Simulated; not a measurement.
# Bi2Li2F8, PBE: a self-consistent calculation at fixed positions

Program: an electronic-structure code (development build), plane waves with its own PAW datasets. The cell is strained, with displaced atoms. It was generated, and needn't be a real material.

## Input

Lengths are in Å, energies in eV and positions fractional. Keys for the starting density, mixing and convergence are left out.

```yaml
crystal:
  lattice:
    - [0.037353, 5.573424, -0.07534]
    - [5.314768, 0.037353, -0.109733]
    - [2.793214, 2.885823, -5.643445]
  atoms:
    - { symbol: Bi, position: [0.997636, 0.993388, 0.002233] }
    - { symbol: Bi, position: [0.752207, 0.253359, 0.493296] }
    - { symbol: Li, position: [0.499589, 0.506276, 0.98233] }
    - { symbol: Li, position: [0.267028, 0.747167, 0.497968] }
    - { symbol: F, position: [0.327389, 0.386521, 0.667474] }
    - { symbol: F, position: [0.143601, 0.26174, 0.173182] }
    - { symbol: F, position: [0.023195, 0.962612, 0.644596] }
    - { symbol: F, position: [0.692596, 0.569398, 0.164852] }
    - { symbol: F, position: [0.42127, 0.848092, 0.852735] }
    - { symbol: F, position: [0.623728, 0.976126, 0.333567] }
    - { symbol: F, position: [0.726317, 0.30628, 0.846738] }
    - { symbol: F, position: [0.080846, 0.690894, 0.326198] }
kpoints:
  mp_grid: { grid: [4, 4, 3], shift: [0.5, 0.0, 0.0] }
magnetization:
  spin_polarized: false
scf:
  occupations: { method: fermi_dirac }
  lower_state_search: "off"
hamiltonian:
  pseudopotentials: { kind: paw }
  xc: pbe
basis:
  ecutwfc: 420
```

## Result

- Free energy: -31678.2723 eV per cell, -2639.8560 eV per atom (its zero depends on the PAW datasets)
- Energy extrapolated to zero smearing: -31678.2723 eV per cell
- Valence electrons: 92
- k-points at the start of the run: 24
- Spin: not polarised

Electrons near each atom are the smooth valence density's integral over a sphere (radii in Å: Bi 1.40, Li 1.40, F 0.96). The spheres may overlap, only waves up to 11 Å⁻¹ are summed, and the values aren't ionic charges.

| Atom | Electrons |
|---|---|
| Bi 1 | 12.44 |
| Bi 2 | 12.42 |
| Li 3 | 3.79 |
| Li 4 | 3.43 |
| F 5 | 6.71 |
| F 6 | 6.69 |
| F 7 | 6.68 |
| F 8 | 6.69 |
| F 9 | 6.71 |
| F 10 | 6.70 |
| F 11 | 6.69 |
| F 12 | 6.68 |

Long-wave Fourier components of the smooth valence density, as the integral over the cell of the density times exp(-iG·r), in electrons:

| h k l | d, Å | Re | Im |
|---|---|---|---|
| 0 0 1 | 5.546 | 0.51 | -1.87 |
| 1 0 1 | 5.035 | 8.12 | -9.58 |
| 1 0 0 | 4.924 | 8.22 | 7.98 |
| 0 1 1 | 4.869 | 8.88 | 8.77 |
| 0 1 0 | 4.715 | 8.93 | -8.32 |
| 1 1 1 | 3.869 | -0.09 | 0.09 |
| 1 -1 0 | 3.820 | 1.04 | 0.57 |
| 1 1 2 | 3.249 | 19.5 | 0.61 |
| 1 -1 -1 | 3.162 | 15.3 | -1.61 |
| 1 -1 1 | 3.130 | 16.8 | -0.22 |
| 1 0 2 | 3.120 | -2.65 | -2.48 |
| 1 1 0 | 3.102 | 20.2 | -0.69 |
| 0 1 2 | 3.095 | -0.58 | 1.95 |
| 1 0 -1 | 3.042 | -3.41 | 3.56 |

This state isn't known to be the ground state.
